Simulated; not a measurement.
# MgBr3Rb2I2Pd, a composed functional: a self-consistent calculation at fixed positions

Program: an electronic-structure code (development build), plane waves with its own PAW datasets. The cell is a crystal's, with a point defect. It was generated, and needn't be a real material.

## Input

Lengths are in Å, energies in eV and positions fractional. Keys for the starting density, mixing and convergence are left out.

```yaml
crystal:
  lattice:
    - [-4.170564, 4.151119, 4.362585]
    - [4.161085, -4.182479, 4.38298]
    - [4.211777, 4.223693, -4.391815]
  atoms:
    - { symbol: Mg, position: [0.256722, 0.207767, 0.384146] }
    - { symbol: Br, position: [0.20751, 0.766164, 0.988911] }
    - { symbol: Br, position: [0.778914, 0.748415, 0.540423] }
    - { symbol: Br, position: [0.804398, 0.227946, 0.991239] }
    - { symbol: Rb, position: [0.274231, 0.777413, 0.553602] }
    - { symbol: Rb, position: [0.755488, 0.202602, 0.462619] }
    - { symbol: I, position: [0.331029, 0.349493, 0.973979] }
    - { symbol: I, position: [0.634227, 0.690151, 0.002963] }
    - { symbol: Pd, position: [0.986561, 0.97079, 0.019331] }
kpoints:
  mp_grid: { grid: [3, 3, 3], shift: [0.5, 0.0, 0.5] }
magnetization:
  spin_polarized: false
scf:
  occupations: { method: fermi_dirac, width: 0.0111 }
  lower_state_search: "off"
hamiltonian:
  pseudopotentials: { kind: paw }
  xc: { exchange: r2scan, correlation: pbe }
total_charge: -1
basis:
  ecutwfc: 500
```

## Result

- Free energy: -38899.9201 eV per cell, -4322.2133 eV per atom (its zero depends on the PAW datasets)
- Energy extrapolated to zero smearing: -38899.9185 eV per cell
- Valence electrons: 102
- k-points at the start of the run: 14
- Spin: not polarised

Electrons near each atom are the smooth valence density's integral over a sphere (radii in Å: Mg 1.40, Br 1.40, Rb 1.40, I 1.40, Pd 1.40). The spheres may overlap, only waves up to 11 Å⁻¹ are summed, and the values aren't ionic charges.

| Atom | Electrons |
|---|---|
| Mg 1 | 9.07 |
| Br 2 | 6.20 |
| Br 3 | 6.16 |
| Br 4 | 6.14 |
| Rb 5 | 7.48 |
| Rb 6 | 7.47 |
| I 7 | 15.15 |
| I 8 | 15.18 |
| Pd 9 | 17.35 |

Long-wave Fourier components of the smooth valence density, as its integral over the cell times exp(-iG·r), in electrons:

| h k l | d, Å | Re | Im |
|---|---|---|---|
| 0 1 -1 | 6.070 | 6.83 | 10.4 |
| 1 0 -1 | 6.054 | 3.30 | 2.98 |
| 0 1 0 | 6.042 | 8.73 | 2.12 |
| 1 0 0 | 6.027 | 2.34 | -3.69 |
| 0 0 1 | 5.950 | 30.9 | -2.87 |
| 1 -1 0 | 5.892 | 34.3 | 4.04 |
| 1 1 -1 | 4.373 | 13.4 | 1.83 |
| 1 -1 1 | 4.187 | 29.4 | 0.76 |
| 1 -1 -1 | 4.186 | 31.9 | 10.9 |
| 1 1 -2 | 3.534 | 16.0 | 13.0 |
| 0 2 -1 | 3.517 | 14.9 | 11.0 |
| 1 1 0 | 3.513 | 8.21 | 2.01 |
| 2 0 -1 | 3.506 | 19.5 | -3.49 |
| 0 1 -2 | 3.463 | -13.0 | 9.02 |

This state isn't known to be the ground state.
